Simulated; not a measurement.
# Fe2F4, r2SCAN +U: a self-consistent calculation at fixed positions

Program: an electronic-structure code (development build), plane waves with its own PAW datasets. The cell is a known structure type with other elements put in, at an estimated volume. It was generated, and needn't be a real material.

## Input

Lengths are in Å, energies in eV and positions fractional. Keys for the starting density, mixing and convergence are left out.

```yaml
crystal:
  lattice:
    - [4.92228392, 0.0, 0.0]
    - [0.0, 4.92228392, 0.0]
    - [0.0, 0.0, 3.23567159]
  atoms:
    - { symbol: Fe, position: [0.0, 0.0, 0.0], spin: 4.0 }
    - { symbol: Fe, position: [0.5, 0.5, 0.5], spin: -4.0 }
    - { symbol: F, position: [0.304, 0.304, 0.0] }
    - { symbol: F, position: [0.696, 0.696, 0.0] }
    - { symbol: F, position: [0.804, 0.196, 0.5] }
    - { symbol: F, position: [0.196, 0.804, 0.5] }
kpoints:
  mp_grid: { grid: [4, 4, 6], shift: [0.0, 0.0, 0.0] }
magnetization:
  spin_polarized: true
scf:
  occupations: { method: fermi_dirac, width: 0.0255 }
hamiltonian:
  pseudopotentials: { kind: paw }
  xc: r2scan
  hubbard:
    projectors: all-electron-ortho-atomic
    sites: [{ species: Fe, l: d, u_eff: 6.95 }]
basis:
  ecutwfc: 500
```

## Result

- Free energy: -12211.8734 eV per cell, -2035.3122 eV per atom (its zero depends on the PAW datasets)
- Energy extrapolated to zero smearing: -12211.8734 eV per cell
- Valence electrons: 60
- k-points at the start of the run: 28
- Spin: collinear
- Total spin moment of the cell: about 0.0 μB

Electrons near each atom are the smooth valence density's integral over a sphere (radii in Å: Fe 1.40, F 0.96). The spheres may overlap, only waves up to 11 Å⁻¹ are summed, and the values aren't ionic charges. The spin moments are the program's own, from other spheres that don't overlap.

| Atom | Electrons | Spin moment, μB |
|---|---|---|
| Fe 1 | 15.08 | 3.57 |
| Fe 2 | 15.08 | -3.57 |
| F 3 | 6.77 | -0.01 |
| F 4 | 6.77 | -0.01 |
| F 5 | 6.77 | 0.01 |
| F 6 | 6.77 | 0.01 |

Long-wave Fourier components of the smooth valence density, as its integral over the cell times exp(-iG·r), in electrons:

| h k l | d, Å | Re | Im |
|---|---|---|---|
| 1 1 0 | 3.481 | 26.7 | 0.00 |
| 1 -1 0 | 3.481 | 26.7 | 0.00 |
| 0 1 1 | 2.704 | 14.3 | 0.00 |
| 0 1 -1 | 2.704 | 14.3 | 0.00 |
| 1 0 1 | 2.704 | 14.3 | 0.00 |
| 1 0 -1 | 2.704 | 14.3 | 0.00 |
| 0 2 0 | 2.461 | 4.99 | 0.00 |
| 2 0 0 | 2.461 | 4.99 | 0.00 |
| 1 1 1 | 2.370 | -16.7 | 0.00 |
| 1 1 -1 | 2.370 | -16.7 | 0.00 |
| 1 -1 1 | 2.370 | 16.7 | 0.00 |
| 1 -1 -1 | 2.370 | 16.7 | 0.00 |
| 1 2 0 | 2.201 | 10.7 | 0.00 |
| 1 -2 0 | 2.201 | -10.7 | 0.00 |

This state isn't known to be the ground state.
